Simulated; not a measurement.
# LuS2Rb, revPBE0: a self-consistent calculation at fixed positions

Program: an electronic-structure code (development build), plane waves with its own PAW datasets. The cell matches entry 4030790 of the Crystallography Open Database, at 1.021 times its volume per atom.

## Input

Lengths are in Å, energies in eV and positions fractional. Keys for the starting density, mixing and convergence are left out.

```yaml
crystal:
  lattice:
    - [2.009176, 3.479987, 0.0]
    - [-2.009176, 3.479987, 0.0]
    - [0.0, -2.319991, 7.664841]
  atoms:
    - { symbol: Lu, position: [0.5, 0.5, 0.5] }
    - { symbol: S, position: [0.2303, 0.2303, 0.6909] }
    - { symbol: S, position: [0.7697, 0.7697, 0.3091] }
    - { symbol: Rb, position: [0.0, 0.0, 0.0] }
kpoints:
  mp_grid: { grid: [3, 3, 2], shift: [0, 0, 0] }
magnetization:
  spin_polarized: false
scf:
  occupations: { method: fermi_dirac }
hamiltonian:
  pseudopotentials: { kind: paw }
  xc: revpbe0
basis:
  ecutwfc: 420
```

## Result

The hybrid ran on the mesh above. Its free energy and density were then corrected to a 5×5×3 mesh, by adding the change that a revPBE run showed between the two meshes.

- Free energy: -19826.9419 eV per cell, -4956.7355 eV per atom (its zero depends on the PAW datasets)
- Valence electrons: 46
- k-points at the start of the run: 8
- Spin: not polarised

Electrons near each atom are the smooth valence density's integral over a sphere (radii in Å: Lu 1.40, S 1.32, Rb 1.40). The spheres may overlap, only waves up to 11 Å⁻¹ are summed, and the values aren't ionic charges.

| Atom | Electrons |
|---|---|
| Lu 1 | 22.72 |
| S 2 | 5.42 |
| S 3 | 5.42 |
| Rb 4 | 7.49 |

Long-wave Fourier components of the smooth valence density, as its integral over the cell times exp(-iG·r), in electrons:

| h k l | d, Å | Re | Im |
|---|---|---|---|
| 0 0 1 | 7.665 | -19.4 | 0.00 |
| 0 0 2 | 3.832 | 19.0 | 0.00 |
| 1 1 -1 | 3.441 | -12.6 | 0.00 |
| 0 1 0 | 3.441 | -12.6 | 0.00 |
| 1 0 0 | 3.441 | -12.6 | 0.00 |
| 1 1 0 | 3.331 | 16.6 | 0.00 |
| 0 1 -1 | 3.331 | 16.6 | 0.00 |
| 1 0 -1 | 3.331 | 16.6 | 0.00 |
| 1 1 -2 | 2.977 | 25.9 | 0.00 |
| 0 1 1 | 2.977 | 25.9 | 0.00 |
| 1 0 1 | 2.977 | 25.9 | 0.00 |
| 1 1 1 | 2.775 | -9.94 | 0.00 |
| 0 1 -2 | 2.775 | -9.94 | 0.00 |
| 1 0 -2 | 2.775 | -9.94 | 0.00 |

This state isn't known to be the ground state.
